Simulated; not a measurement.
# Pd6Ir6Sc6, a composed functional: a self-consistent calculation at fixed positions

Program: an electronic-structure code (development build), plane waves with its own PAW datasets. The cell is a known structure type with other elements put in, then strained and with its atoms displaced. It was generated, and needn't be a real material.

## Input

Lengths are in Å, energies in eV and positions fractional. Keys for the starting density, mixing and convergence are left out.

```yaml
crystal:
  lattice:
    - [6.830906, 0.005033, 0.016075]
    - [-3.402968, 5.894765, 3.451879]
    - [0.016251, 0.002992, 6.914706]
  atoms:
    - { symbol: Pd, position: [0.004047, 0.013744, 0.234973], spin: 1.0 }
    - { symbol: Pd, position: [0.99527, 0.00064, 0.733514], spin: 1.0 }
    - { symbol: Ir, position: [0.23696, 0.00736, 0.0013], spin: 1.0 }
    - { symbol: Ir, position: [0.262986, 0.008134, 0.49507], spin: 1.0 }
    - { symbol: Ir, position: [0.749051, 0.767147, 0.112381], spin: 1.0 }
    - { symbol: Ir, position: [0.769342, 0.739308, 0.633389], spin: 1.0 }
    - { symbol: Ir, position: [0.999585, 0.239427, 0.383692], spin: 1.0 }
    - { symbol: Ir, position: [0.995726, 0.23972, 0.868537], spin: 1.0 }
    - { symbol: Pd, position: [0.348681, 0.663598, 0.171745], spin: 1.0 }
    - { symbol: Pd, position: [0.331059, 0.659041, 0.672829], spin: 1.0 }
    - { symbol: Pd, position: [0.695538, 0.345682, 0.319968], spin: 1.0 }
    - { symbol: Pd, position: [0.664913, 0.342605, 0.831483], spin: 1.0 }
    - { symbol: Sc, position: [0.593664, 0.006721, 0.233146] }
    - { symbol: Sc, position: [0.580693, 0.013993, 0.747912] }
    - { symbol: Sc, position: [0.417014, 0.411193, 0.044563] }
    - { symbol: Sc, position: [0.423841, 0.439795, 0.5402] }
    - { symbol: Sc, position: [0.986644, 0.572549, 0.481182] }
    - { symbol: Sc, position: [0.997494, 0.589782, 0.949807] }
kpoints:
  mp_grid: { grid: [3, 3, 3], shift: [0.0, 0.0, 0.0] }
magnetization:
  spin_polarized: true
scf:
  occupations: { method: tetrahedron }
hamiltonian:
  pseudopotentials: { kind: paw }
  xc: { exchange: { rpw86: 0.84, b88: 0.16 }, correlation: lda }
basis:
  ecutwfc: 420
```

## Result

- Free energy: -128019.7970 eV per cell, -7112.2109 eV per atom (its zero depends on the PAW datasets)
- Valence electrons: 276
- k-points at the start of the run: 14
- Spin: collinear, with every site's spin moment under 0.01 μB

Electrons near each atom are the smooth valence density's integral over a sphere (radii in Å: Pd 1.40, Ir 1.40, Sc 1.40). The spheres may overlap, only waves up to 11 Å⁻¹ are summed, and the values aren't ionic charges.

| Atom | Electrons |
|---|---|
| Pd 1 | 18.38 |
| Pd 2 | 18.47 |
| Ir 3 | 16.28 |
| Ir 4 | 16.20 |
| Ir 5 | 16.33 |
| Ir 6 | 16.39 |
| Ir 7 | 16.39 |
| Ir 8 | 16.38 |
| Pd 9 | 17.75 |
| Pd 10 | 17.72 |
| Pd 11 | 17.74 |
| Pd 12 | 17.91 |
| Sc 13 | 9.81 |
| Sc 14 | 9.80 |
| Sc 15 | 9.84 |
| Sc 16 | 9.86 |
| Sc 17 | 9.85 |
| Sc 18 | 9.83 |

Long-wave Fourier components of the smooth valence density, as its integral over the cell times exp(-iG·r), in electrons:

| h k l | d, Å | Re | Im |
|---|---|---|---|
| 0 1 1 | 5.967 | 0.78 | -2.81 |
| 0 0 1 | 5.963 | 1.76 | 2.92 |
| 1 0 0 | 5.915 | 18.8 | 4.02 |
| 1 -1 0 | 5.907 | 19.9 | 1.29 |
| 0 1 0 | 5.896 | 14.8 | -2.81 |
| 1 0 1 | 4.871 | -3.13 | 4.47 |
| 1 -1 -1 | 4.848 | -0.75 | 0.21 |
| 1 1 1 | 3.758 | -4.73 | 1.69 |
| 1 -1 1 | 3.752 | 7.54 | 0.27 |
| 1 0 -1 | 3.745 | -2.78 | -0.86 |
| 1 -2 -1 | 3.744 | 6.50 | 7.49 |
| 0 1 2 | 3.457 | 51.7 | -2.17 |
| 0 2 1 | 3.418 | 0.10 | 3.47 |
| 0 1 -1 | 3.416 | 5.23 | 3.21 |

This state isn't known to be the ground state.
